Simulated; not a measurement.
# P2Tl2O8, r2SCAN: a self-consistent calculation at fixed positions

Program: an electronic-structure code (development build), plane waves with its own PAW datasets. The cell is disordered. It was generated, and needn't be a real material.

## Input

Lengths are in Å, energies in eV and positions fractional. Keys for the starting density, mixing and convergence are left out.

```yaml
crystal:
  lattice:
    - [6.066589, -0.248573, 0.980609]
    - [-1.528321, 5.294678, -0.279349]
    - [-0.48872, -0.953628, 4.749501]
  atoms:
    - { symbol: P, position: [0.450081, 0.704247, 0.171214] }
    - { symbol: P, position: [0.220861, 0.593468, 0.620074] }
    - { symbol: Tl, position: [0.423745, 0.139859, 0.900091] }
    - { symbol: Tl, position: [0.758937, 0.33551, 0.419351] }
    - { symbol: O, position: [0.067551, 0.128356, 0.209738] }
    - { symbol: O, position: [0.833477, 0.773046, 0.230998] }
    - { symbol: O, position: [0.087828, 0.153763, 0.622145] }
    - { symbol: O, position: [0.007611, 0.833493, 0.87889] }
    - { symbol: O, position: [0.60775, 0.700736, 0.691936] }
    - { symbol: O, position: [0.849462, 0.123231, 0.921452] }
    - { symbol: O, position: [0.068172, 0.538981, 0.05367] }
    - { symbol: O, position: [0.157277, 0.861514, 0.353976] }
kpoints:
  mp_grid: { grid: [3, 4, 4], shift: [0.0, 0.5, 0.5] }
magnetization:
  spin_polarized: false
scf:
  occupations: { method: fermi_dirac, width: 0.1109 }
  lower_state_search: "off"
hamiltonian:
  pseudopotentials: { kind: paw }
  xc: r2scan
basis:
  ecutwfc: 500
```

## Result

- Free energy: -28948.9811 eV per cell, -2412.4151 eV per atom (its zero depends on the PAW datasets)
- Energy extrapolated to zero smearing: -28948.8067 eV per cell
- Valence electrons: 84
- k-points at the start of the run: 24
- Spin: not polarised

Electrons near each atom are the smooth valence density's integral over a sphere (radii in Å: P 1.39, Tl 1.40, O 0.95). The spheres may overlap, only waves up to 11 Å⁻¹ are summed, and the values aren't ionic charges.

| Atom | Electrons |
|---|---|
| P 1 | 3.96 |
| P 2 | 4.03 |
| Tl 3 | 11.18 |
| Tl 4 | 11.15 |
| O 5 | 5.28 |
| O 6 | 5.29 |
| O 7 | 5.31 |
| O 8 | 5.27 |
| O 9 | 5.34 |
| O 10 | 5.27 |
| O 11 | 5.34 |
| O 12 | 5.33 |

Long-wave Fourier components of the smooth valence density, as the integral over the cell of the density times exp(-iG·r), in electrons:

| h k l | d, Å | Re | Im |
|---|---|---|---|
| 1 0 0 | 5.827 | 13.2 | 1.58 |
| 0 1 0 | 5.122 | 8.21 | -2.92 |
| 0 0 1 | 4.761 | 5.06 | -1.08 |
| 1 -1 0 | 4.637 | 1.19 | -7.05 |
| 0 1 -1 | 3.897 | 4.04 | -2.60 |
| 1 0 -1 | 3.692 | -2.15 | 4.08 |
| 1 0 1 | 3.682 | 3.21 | -13.0 |
| 1 -1 1 | 3.665 | -2.33 | 2.75 |
| 1 1 0 | 3.359 | 5.56 | -4.52 |
| 0 1 1 | 3.184 | 8.69 | 3.87 |
| 1 -1 -1 | 3.060 | 2.62 | -3.67 |
| 2 -1 0 | 2.964 | 0.27 | 1.81 |
| 1 1 -1 | 2.934 | -7.83 | 18.3 |
| 2 0 0 | 2.913 | 4.31 | -4.38 |

This state isn't known to be the ground state.
